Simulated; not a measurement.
# Te2Rb4O6, r2SCAN: a self-consistent calculation at fixed positions

Program: an electronic-structure code (development build), plane waves with its own PAW datasets. The cell is strained, with displaced atoms. It was generated, and needn't be a real material.

## Input

Lengths are in Å, energies in eV and positions fractional. Keys for the starting density, mixing and convergence are left out.

```yaml
crystal:
  lattice:
    - [0.02122, 6.206366, -0.002622]
    - [5.473138, -3.084779, 0.047445]
    - [-0.061484, 0.003031, -7.347734]
  atoms:
    - { symbol: Te, position: [0.348824, 0.682058, 0.647644] }
    - { symbol: Te, position: [0.677098, 0.339968, 0.358679] }
    - { symbol: Rb, position: [0.664043, 0.321283, 0.87773] }
    - { symbol: Rb, position: [0.323388, 0.666199, 0.121568] }
    - { symbol: O, position: [0.759722, 0.525582, 0.552974] }
    - { symbol: O, position: [0.247733, 0.479461, 0.44231] }
    - { symbol: Rb, position: [0.007157, 0.994217, 0.499973] }
    - { symbol: Rb, position: [0.988572, 0.001939, 0.993722] }
    - { symbol: O, position: [0.196241, 0.82175, 0.784646] }
    - { symbol: O, position: [0.373516, 0.194563, 0.221228] }
    - { symbol: O, position: [0.810983, 0.181523, 0.229128] }
    - { symbol: O, position: [0.612868, 0.803762, 0.780959] }
kpoints:
  mp_grid: { grid: [4, 4, 3], shift: [0.0, 0.5, 0.0] }
magnetization:
  spin_polarized: false
scf:
  occupations: { method: fermi_dirac }
  lower_state_search: "off"
hamiltonian:
  pseudopotentials: { kind: paw }
  xc: r2scan
basis:
  ecutwfc: 500
```

## Result

- Free energy: -30508.0429 eV per cell, -2542.3369 eV per atom (its zero depends on the PAW datasets)
- Energy extrapolated to zero smearing: -30507.9068 eV per cell
- Valence electrons: 104
- k-points at the start of the run: 24
- Spin: not polarised

Electrons near each atom are the smooth valence density's integral over a sphere (radii in Å: Te 1.40, Rb 1.40, O 0.95). The spheres may overlap, only waves up to 11 Å⁻¹ are summed, and the values aren't ionic charges.

| Atom | Electrons |
|---|---|
| Te 1 | 15.25 |
| Te 2 | 15.14 |
| Rb 3 | 7.49 |
| Rb 4 | 7.49 |
| O 5 | 5.81 |
| O 6 | 5.68 |
| Rb 7 | 7.52 |
| Rb 8 | 7.55 |
| O 9 | 5.73 |
| O 10 | 5.67 |
| O 11 | 5.74 |
| O 12 | 5.85 |

Long-wave Fourier components of the smooth valence density, as its integral over the cell times exp(-iG·r), in electrons:

| h k l | d, Å | Re | Im |
|---|---|---|---|
| 0 0 1 | 7.347 | -13.3 | 0.32 |
| 0 1 0 | 5.483 | -7.57 | 0.95 |
| 1 0 0 | 5.417 | -10.1 | 0.51 |
| 1 -1 0 | 5.386 | -9.33 | 0.38 |
| 0 1 -1 | 4.430 | 43.8 | -2.02 |
| 1 0 -1 | 4.376 | -5.68 | 1.08 |
| 1 -1 1 | 4.362 | -6.52 | 0.83 |
| 0 1 1 | 4.359 | -14.9 | 1.40 |
| 1 0 1 | 4.345 | 9.63 | -2.82 |
| 1 -1 -1 | 4.325 | 8.51 | 1.23 |
| 0 0 2 | 3.674 | -5.69 | 1.76 |
| 1 1 0 | 3.159 | 35.9 | -2.67 |
| 1 -2 0 | 3.140 | 34.7 | 1.06 |
| 2 -1 0 | 3.103 | 28.6 | -1.95 |

This state isn't known to be the ground state.
